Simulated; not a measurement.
# RbBr, r2SCANh: a self-consistent calculation at fixed positions

Program: an electronic-structure code (development build), plane waves with its own PAW datasets. The cell is a known structure type with other elements put in, at an estimated volume. It was generated, and needn't be a real material.

## Input

Lengths are in Å, energies in eV and positions fractional. Keys for the starting density, mixing and convergence are left out.

```yaml
crystal:
  lattice:
    - [3.809267, 0.0, 0.0]
    - [0.0, 3.809267, 0.0]
    - [0.0, 0.0, 3.809267]
  atoms:
    - { symbol: Rb, position: [0.0, 0.0, 0.0] }
    - { symbol: Br, position: [0.5, 0.5, 0.5] }
kpoints:
  mp_grid: { grid: [3, 3, 3], shift: [0, 0, 0] }
magnetization:
  spin_polarized: false
scf:
  occupations: { method: gaussian, width: 0.0902 }
hamiltonian:
  pseudopotentials: { kind: paw }
  xc: r2scanh
basis:
  ecutwfc: 500
```

## Result

The hybrid ran on the mesh above. Its free energy and density were then corrected to a 5×5×5 mesh, by adding the change that an r2SCAN run showed between the two meshes.

- Free energy: -6074.2123 eV per cell, -3037.1061 eV per atom (its zero depends on the PAW datasets)
- Valence electrons: 16
- k-points at the start of the run: 4
- Spin: not polarised

Electrons near each atom are the smooth valence density's integral over a sphere (radii in Å: Rb 1.40, Br 1.40). The spheres may overlap, only waves up to 11 Å⁻¹ are summed, and the values aren't ionic charges.

| Atom | Electrons |
|---|---|
| Rb 1 | 7.51 |
| Br 2 | 6.21 |

Long-wave Fourier components of the smooth valence density, as its integral over the cell times exp(-iG·r), in electrons:

| h k l | d, Å | Re | Im |
|---|---|---|---|
| 0 0 1 | 3.809 | 1.18 | 0.00 |
| 0 1 0 | 3.809 | 1.18 | 0.00 |
| 1 0 0 | 3.809 | 1.18 | 0.00 |
| 0 1 1 | 2.694 | 5.89 | 0.00 |
| 0 1 -1 | 2.694 | 5.89 | 0.00 |
| 1 0 1 | 2.694 | 5.89 | 0.00 |
| 1 0 -1 | 2.694 | 5.89 | 0.00 |
| 1 1 0 | 2.694 | 5.89 | 0.00 |
| 1 -1 0 | 2.694 | 5.89 | 0.00 |
| 1 1 1 | 2.199 | 1.25 | 0.00 |
| 1 1 -1 | 2.199 | 1.25 | 0.00 |
| 1 -1 1 | 2.199 | 1.25 | 0.00 |
| 1 -1 -1 | 2.199 | 1.25 | 0.00 |
| 0 0 2 | 1.905 | 2.07 | 0.00 |

This state isn't known to be the ground state.
